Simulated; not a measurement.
# Sn2Er2Au2, r2SCAN +U: a self-consistent calculation at fixed positions

Program: an electronic-structure code (development build), plane waves with its own PAW datasets. The cell matches entry 1510129 of the Crystallography Open Database, at 0.971 times its volume per atom.

## Input

Lengths are in Å, energies in eV and positions fractional. Keys for the starting density, mixing and convergence are left out.

```yaml
crystal:
  lattice:
    - [3.27060509, 6.54121018, 3.27060509]
    - [3.27060509, 0.0, 3.27060509]
    - [-3.27060509, 0.0, 3.27060509]
  atoms:
    - { symbol: Sn, position: [0.0, 0.0, 0.0], spin: 0.0 }
    - { symbol: Sn, position: [0.5, 0.0, 0.5], spin: 0.0 }
    - { symbol: Er, position: [0.0, 0.5, 0.5], spin: 3.0 }
    - { symbol: Er, position: [0.5, 0.5, 0.0], spin: -3.0 }
    - { symbol: Au, position: [0.25, 0.25, 0.0], spin: 0.0 }
    - { symbol: Au, position: [0.75, 0.25, 0.5], spin: 0.0 }
kpoints:
  mp_grid: { grid: [3, 5, 4], shift: [0.5, 0.5, 0.0] }
magnetization:
  spin_polarized: true
scf:
  occupations: { method: gaussian, width: 0.2931 }
hamiltonian:
  pseudopotentials: { kind: paw }
  xc: r2scan
  hubbard:
    projectors: all-electron-ortho-atomic
    sites: [{ species: Er, l: f, u_eff: 2.87 }]
basis:
  ecutwfc: 500
```

## Result

- Free energy: -62608.7153 eV per cell, -10434.7859 eV per atom (its zero depends on the PAW datasets)
- Energy extrapolated to zero smearing: -62608.7074 eV per cell
- Valence electrons: 110
- k-points at the start of the run: 31 (the crystal's symmetry wasn't imposed)
- Spin: collinear
- Total spin moment of the cell: about 0.0 μB

Electrons near each atom are the smooth valence density's integral over a sphere (radii in Å: Sn 1.40, Er 1.40, Au 1.40). The spheres may overlap, only waves up to 11 Å⁻¹ are summed, and the values aren't ionic charges. The spin moments are the program's own, from other spheres that don't overlap.

| Atom | Electrons | Spin moment, μB |
|---|---|---|
| Sn 1 | 12.38 | 0.00 |
| Sn 2 | 12.38 | 0.00 |
| Er 3 | 19.89 | 3.03 |
| Er 4 | 19.89 | -3.03 |
| Au 5 | 18.15 | 0.00 |
| Au 6 | 18.15 | 0.00 |

Long-wave Fourier components of the smooth valence density, as its integral over the cell times exp(-iG·r), in electrons:

| h k l | d, Å | Re | Im |
|---|---|---|---|
| 1 0 -1 | 3.777 | -13.3 | -27.8 |
| 2 1 0 | 3.777 | -13.3 | 27.8 |
| 0 1 0 | 3.777 | -13.3 | -27.8 |
| 1 0 1 | 3.777 | -13.3 | -27.8 |
| 1 1 1 | 3.271 | 22.6 | 0.00 |
| 1 1 -1 | 3.271 | 22.6 | 0.00 |
| 2 0 0 | 3.271 | 22.6 | -0.01 |
| 0 0 2 | 2.313 | 53.3 | 0.00 |
| 1 -1 -1 | 2.313 | 53.3 | 0.00 |
| 2 2 0 | 2.313 | 53.3 | 0.00 |
| 3 1 -1 | 2.313 | 53.3 | 0.00 |
| 1 -1 1 | 2.313 | 53.3 | 0.00 |
| 3 1 1 | 2.313 | 53.3 | 0.00 |
| 0 1 2 | 1.972 | -9.68 | -13.5 |

This state isn't known to be the ground state. An open f shell has many self-consistent states, and a run often ends in a higher one.
